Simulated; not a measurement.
# PtSnHf, r2SCAN +U with spin-orbit coupling: a self-consistent calculation at fixed positions

Program: an electronic-structure code (development build), plane waves with its own PAW datasets. The cell matches entry 1522662 of the Crystallography Open Database, at 1.031 times its volume per atom.

## Input

Lengths are in Å, energies in eV and positions fractional. Keys for the starting density, mixing and convergence are left out.

```yaml
crystal:
  lattice:
    - [0.0, 3.187327, 3.187327]
    - [3.187327, 0.0, 3.187327]
    - [3.187327, 3.187327, 0.0]
  atoms:
    - { symbol: Pt, position: [0.5, 0.5, 0.5] }
    - { symbol: Sn, position: [0.0, 0.0, 0.0] }
    - { symbol: Hf, position: [0.25, 0.25, 0.25] }
kpoints:
  mp_grid: { grid: [5, 5, 5], shift: [0.0, 0.0, 0.0] }
magnetization:
  noncollinear: true
  spin_orbit: true
scf:
  occupations: { method: gaussian, width: 0.028 }
hamiltonian:
  pseudopotentials: { kind: paw_fr }
  xc: r2scan
  hubbard:
    projectors: all-electron-ortho-atomic
    sites: [{ species: Hf, l: d, u_eff: 4.02 }]
basis:
  ecutwfc: 500
```

## Result

- Free energy: -34244.5111 eV per cell, -11414.8370 eV per atom (its zero depends on the PAW datasets)
- Energy extrapolated to zero smearing: -34244.5098 eV per cell
- Valence electrons: 58
- k-points at the start of the run: 10
- Spin: spinor wavefunctions, with every site's spin moment under 0.01 μB

Electrons near each atom are the smooth valence density's integral over a sphere (radii in Å: Pt 1.40, Sn 1.40, Hf 1.40). The spheres may overlap, only waves up to 11 Å⁻¹ are summed, and the values aren't ionic charges.

| Atom | Electrons |
|---|---|
| Pt 1 | 17.07 |
| Sn 2 | 12.55 |
| Hf 3 | 24.11 |

Eigenvalues of the Hubbard occupation matrices (spin and orbital together):

- Hf 3 5d: 0.15 0.15 0.15 0.15 0.41 0.41 0.43 0.43 0.43 0.43

Long-wave Fourier components of the smooth valence density, as its integral over the cell times exp(-iG·r), in electrons:

| h k l | d, Å | Re | Im |
|---|---|---|---|
| 0 0 1 | 3.680 | -3.23 | -19.5 |
| 0 1 0 | 3.680 | -3.23 | -19.5 |
| 1 0 0 | 3.680 | -3.23 | -19.5 |
| 1 1 1 | 3.680 | -3.23 | 19.5 |
| 0 1 1 | 3.187 | 2.06 | 0.00 |
| 1 0 1 | 3.187 | 2.06 | 0.00 |
| 1 1 0 | 3.187 | 2.06 | 0.00 |
| 0 1 -1 | 2.254 | 27.6 | 0.00 |
| 1 0 -1 | 2.254 | 27.6 | 0.00 |
| 1 1 2 | 2.254 | 27.6 | 0.00 |
| 1 2 1 | 2.254 | 27.6 | 0.00 |
| 1 -1 0 | 2.254 | 27.6 | 0.00 |
| 2 1 1 | 2.254 | 27.6 | 0.00 |
| 0 1 2 | 1.922 | -0.98 | 11.5 |

This state isn't known to be the ground state.
